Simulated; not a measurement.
# SnCoS4Cr2, r2SCAN: a self-consistent calculation at fixed positions

Program: an electronic-structure code (development build), plane waves with its own PAW datasets. The cell is a known structure type with other elements put in, at an estimated volume. It was generated, and needn't be a real material.

## Input

Lengths are in Å, energies in eV and positions fractional. Keys for the starting density, mixing and convergence are left out.

```yaml
crystal:
  lattice:
    - [0.0, 5.37217872, 0.0]
    - [5.37217872, 0.0, 0.0]
    - [2.68608936, 2.68608936, -5.3710829]
  atoms:
    - { symbol: Sn, position: [0.5, 0.5, 0.0] }
    - { symbol: Co, position: [0.0, 0.0, 0.0], spin: 0.0 }
    - { symbol: S, position: [0.3753, 0.3753, 0.7336] }
    - { symbol: S, position: [0.6247, 0.1089, 0.2664] }
    - { symbol: S, position: [0.8911, 0.8911, 0.7336] }
    - { symbol: S, position: [0.1089, 0.6247, 0.2664] }
    - { symbol: Cr, position: [0.75, 0.25, 0.5], spin: -0.23 }
    - { symbol: Cr, position: [0.25, 0.75, 0.5], spin: 0.23 }
kpoints:
  mp_grid: { grid: [4, 4, 4], shift: [0.0, 0.0, 0.5] }
magnetization:
  spin_polarized: true
scf:
  occupations: { method: fermi_dirac, width: 0.0171 }
hamiltonian:
  pseudopotentials: { kind: paw }
  xc: r2scan
basis:
  ecutwfc: 500
```

## Result

- Free energy: -21562.0064 eV per cell, -2695.2508 eV per atom (its zero depends on the PAW datasets)
- Energy extrapolated to zero smearing: -21562.0064 eV per cell
- Valence electrons: 83
- k-points at the start of the run: 12
- Spin: collinear
- Total spin moment of the cell: about -3.0 μB

Electrons near each atom are the smooth valence density's integral over a sphere (radii in Å: Sn 1.40, Co 1.39, S 1.32, Cr 1.40). The spheres may overlap, only waves up to 11 Å⁻¹ are summed, and the values aren't ionic charges. The spin moments are the program's own, from other spheres that don't overlap.

| Atom | Electrons | Spin moment, μB |
|---|---|---|
| Sn 1 | 12.38 | -0.02 |
| Co 2 | 16.45 | -2.20 |
| S 3 | 5.62 | -0.05 |
| S 4 | 5.62 | -0.05 |
| S 5 | 5.62 | -0.05 |
| S 6 | 5.62 | -0.05 |
| Cr 7 | 13.63 | -3.24 |
| Cr 8 | 13.60 | 3.00 |

Long-wave Fourier components of the smooth valence density, as its integral over the cell times exp(-iG·r), in electrons:

| h k l | d, Å | Re | Im |
|---|---|---|---|
| 0 0 1 | 5.371 | 0.42 | 0.00 |
| 0 1 0 | 4.805 | 4.58 | -0.02 |
| 0 1 1 | 4.805 | 4.58 | 0.02 |
| 1 0 0 | 4.805 | 4.58 | 0.02 |
| 1 0 1 | 4.805 | 4.58 | -0.02 |
| 1 1 1 | 3.799 | 1.95 | 0.00 |
| 1 -1 0 | 3.799 | 1.95 | 0.00 |
| 1 1 0 | 3.101 | 40.3 | 11.1 |
| 1 1 2 | 3.101 | 40.3 | -11.1 |
| 1 -1 1 | 3.101 | 40.3 | 11.1 |
| 1 -1 -1 | 3.101 | 40.3 | -11.1 |
| 0 1 2 | 2.979 | 4.06 | -0.04 |
| 0 1 -1 | 2.979 | 4.06 | 0.04 |
| 1 0 2 | 2.979 | 4.06 | 0.04 |

This state isn't known to be the ground state.
